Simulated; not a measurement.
# F12Co4, PBE: a self-consistent calculation at fixed positions

Program: an electronic-structure code (development build), plane waves with its own PAW datasets. The cell is a known structure type with other elements put in, then strained and with its atoms displaced. It was generated, and needn't be a real material.

## Input

Lengths are in Å, energies in eV and positions fractional. Keys for the starting density, mixing and convergence are left out.

```yaml
crystal:
  lattice:
    - [5.904302, -0.041416, 0.124856]
    - [-0.044188, 6.126416, 0.020395]
    - [0.084043, 0.012867, 4.014261]
  atoms:
    - { symbol: F, position: [0.507066, 0.246921, 0.57109] }
    - { symbol: F, position: [0.978696, 0.770712, 0.103225] }
    - { symbol: F, position: [0.030441, 0.257537, 0.888194] }
    - { symbol: F, position: [0.469939, 0.750284, 0.409657] }
    - { symbol: Co, position: [0.358486, 0.260756, 0.052314] }
    - { symbol: Co, position: [0.146814, 0.773381, 0.569673] }
    - { symbol: Co, position: [0.894495, 0.27966, 0.469476] }
    - { symbol: Co, position: [0.637987, 0.745615, 0.955641] }
    - { symbol: F, position: [0.164885, 0.090466, 0.393016] }
    - { symbol: F, position: [0.33688, 0.967746, 0.881471] }
    - { symbol: F, position: [0.642584, 0.437465, 0.11167] }
    - { symbol: F, position: [0.870887, 0.579186, 0.6158] }
    - { symbol: F, position: [0.827304, 0.94798, 0.577923] }
    - { symbol: F, position: [0.650954, 0.072297, 0.121218] }
    - { symbol: F, position: [0.335151, 0.587143, 0.879145] }
    - { symbol: F, position: [0.171432, 0.449437, 0.407915] }
kpoints:
  mp_grid: { grid: [3, 3, 5], shift: [0.0, 0.5, 0.0] }
magnetization:
  spin_polarized: false
scf:
  occupations: { method: fermi_dirac }
  lower_state_search: "off"
hamiltonian:
  pseudopotentials: { kind: paw }
  xc: pbe
basis:
  ecutwfc: 420
```

## Result

- Free energy: -30187.1371 eV per cell, -1886.6961 eV per atom (its zero depends on the PAW datasets)
- Energy extrapolated to zero smearing: -30186.7687 eV per cell
- Valence electrons: 152
- k-points at the start of the run: 23
- Spin: not polarised

Electrons near each atom are the smooth valence density's integral over a sphere (radii in Å: F 0.96, Co 1.39). The spheres may overlap, only waves up to 11 Å⁻¹ are summed, and the values aren't ionic charges.

| Atom | Electrons |
|---|---|
| F 1 | 6.62 |
| F 2 | 6.63 |
| F 3 | 6.67 |
| F 4 | 6.64 |
| Co 5 | 16.66 |
| Co 6 | 16.51 |
| Co 7 | 16.71 |
| Co 8 | 16.32 |
| F 9 | 6.69 |
| F 10 | 6.67 |
| F 11 | 6.66 |
| F 12 | 6.70 |
| F 13 | 6.64 |
| F 14 | 6.62 |
| F 15 | 6.68 |
| F 16 | 6.69 |

Long-wave Fourier components of the smooth valence density, as the integral over the cell of the density times exp(-iG·r), in electrons:

| h k l | d, Å | Re | Im |
|---|---|---|---|
| 0 1 0 | 6.126 | -0.91 | -0.91 |
| 1 0 0 | 5.900 | 1.03 | -5.93 |
| 1 -1 0 | 4.280 | 2.31 | 0.24 |
| 1 1 0 | 4.219 | -3.98 | -2.75 |
| 0 0 1 | 4.011 | -2.64 | 2.19 |
| 1 0 1 | 3.384 | -31.2 | 5.70 |
| 0 1 1 | 3.367 | -14.6 | 1.74 |
| 0 1 -1 | 3.345 | 14.1 | 1.05 |
| 1 0 -1 | 3.254 | -35.1 | -1.51 |
| 0 2 0 | 3.063 | -41.1 | 4.73 |
| 1 -1 1 | 2.965 | 27.9 | -6.28 |
| 1 1 1 | 2.959 | -20.1 | 4.40 |
| 2 0 0 | 2.950 | -1.01 | 0.67 |
| 1 -1 -1 | 2.890 | 27.6 | 2.15 |

This state isn't known to be the ground state. Spin polarisation was switched off, and a magnetic state may lie much lower.
